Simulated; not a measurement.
# Mn4Sn8, a composed functional: a self-consistent calculation at fixed positions

Program: an electronic-structure code (development build), plane waves with its own PAW datasets. The cell is strained, with displaced atoms. It was generated, and needn't be a real material.

## Input

Lengths are in Å, energies in eV and positions fractional. Keys for the starting density, mixing and convergence are left out.

```yaml
crystal:
  lattice:
    - [-6.374716, 0.01787, 5.083776]
    - [3.240708, -3.134443, 2.596299]
    - [3.28919, 3.249277, 2.677585]
  atoms:
    - { symbol: Mn, position: [0.113059, 0.12802, 0.113877] }
    - { symbol: Mn, position: [0.609593, 0.617187, 0.653728] }
    - { symbol: Mn, position: [0.373628, 0.365301, 0.349971] }
    - { symbol: Mn, position: [0.884427, 0.890105, 0.865538] }
    - { symbol: Sn, position: [0.45115, 0.934986, 0.221534] }
    - { symbol: Sn, position: [0.921479, 0.41, 0.729724] }
    - { symbol: Sn, position: [0.33568, 0.49998, 0.836643] }
    - { symbol: Sn, position: [0.827124, 0.990899, 0.326036] }
    - { symbol: Sn, position: [0.059319, 0.566754, 0.291756] }
    - { symbol: Sn, position: [0.608416, 0.08445, 0.720377] }
    - { symbol: Sn, position: [0.179509, 0.964567, 0.608523] }
    - { symbol: Sn, position: [0.661941, 0.506039, 0.175489] }
kpoints:
  mp_grid: { grid: [3, 4, 4], shift: [0.5, 0.0, 0.0] }
magnetization:
  spin_polarized: false
scf:
  occupations: { method: gaussian, width: 0.0202 }
  lower_state_search: "off"
hamiltonian:
  pseudopotentials: { kind: paw }
  xc: { exchange: { slater: 0.63, b88: 0.37 }, correlation: pbesol }
basis:
  ecutwfc: 420
```

## Result

- Free energy: -62722.7369 eV per cell, -5226.8947 eV per atom (its zero depends on the PAW datasets)
- Energy extrapolated to zero smearing: -62722.7353 eV per cell
- Valence electrons: 172
- k-points at the start of the run: 26
- Spin: not polarised

Electrons near each atom are the smooth valence density's integral over a sphere (radii in Å: Mn 1.40, Sn 1.40). The spheres may overlap, only waves up to 11 Å⁻¹ are summed, and the values aren't ionic charges.

| Atom | Electrons |
|---|---|
| Mn 1 | 14.78 |
| Mn 2 | 14.85 |
| Mn 3 | 14.77 |
| Mn 4 | 14.80 |
| Sn 5 | 12.39 |
| Sn 6 | 12.53 |
| Sn 7 | 12.48 |
| Sn 8 | 12.46 |
| Sn 9 | 12.44 |
| Sn 10 | 12.53 |
| Sn 11 | 12.46 |
| Sn 12 | 12.48 |

Long-wave Fourier components of the smooth valence density, as its integral over the cell times exp(-iG·r), in electrons:

| h k l | d, Å | Re | Im |
|---|---|---|---|
| 1 0 0 | 7.960 | -0.33 | 4.28 |
| 0 0 1 | 5.107 | -3.99 | -1.61 |
| 0 1 0 | 4.965 | 0.74 | -1.22 |
| 1 0 -1 | 4.570 | 22.7 | 0.85 |
| 1 -1 0 | 4.504 | 27.2 | 3.59 |
| 0 1 1 | 4.096 | -4.05 | -3.23 |
| 1 0 1 | 4.070 | -4.50 | 1.35 |
| 1 -1 -1 | 4.013 | 11.4 | 8.12 |
| 2 0 0 | 3.980 | 7.31 | -1.82 |
| 1 1 0 | 3.971 | 0.89 | 2.28 |
| 1 1 1 | 3.358 | 1.71 | 5.92 |
| 2 0 -1 | 3.352 | 2.37 | 8.39 |
| 2 -1 0 | 3.341 | -5.62 | -2.73 |
| 2 -1 -1 | 3.225 | 19.8 | 5.64 |

This state isn't known to be the ground state.
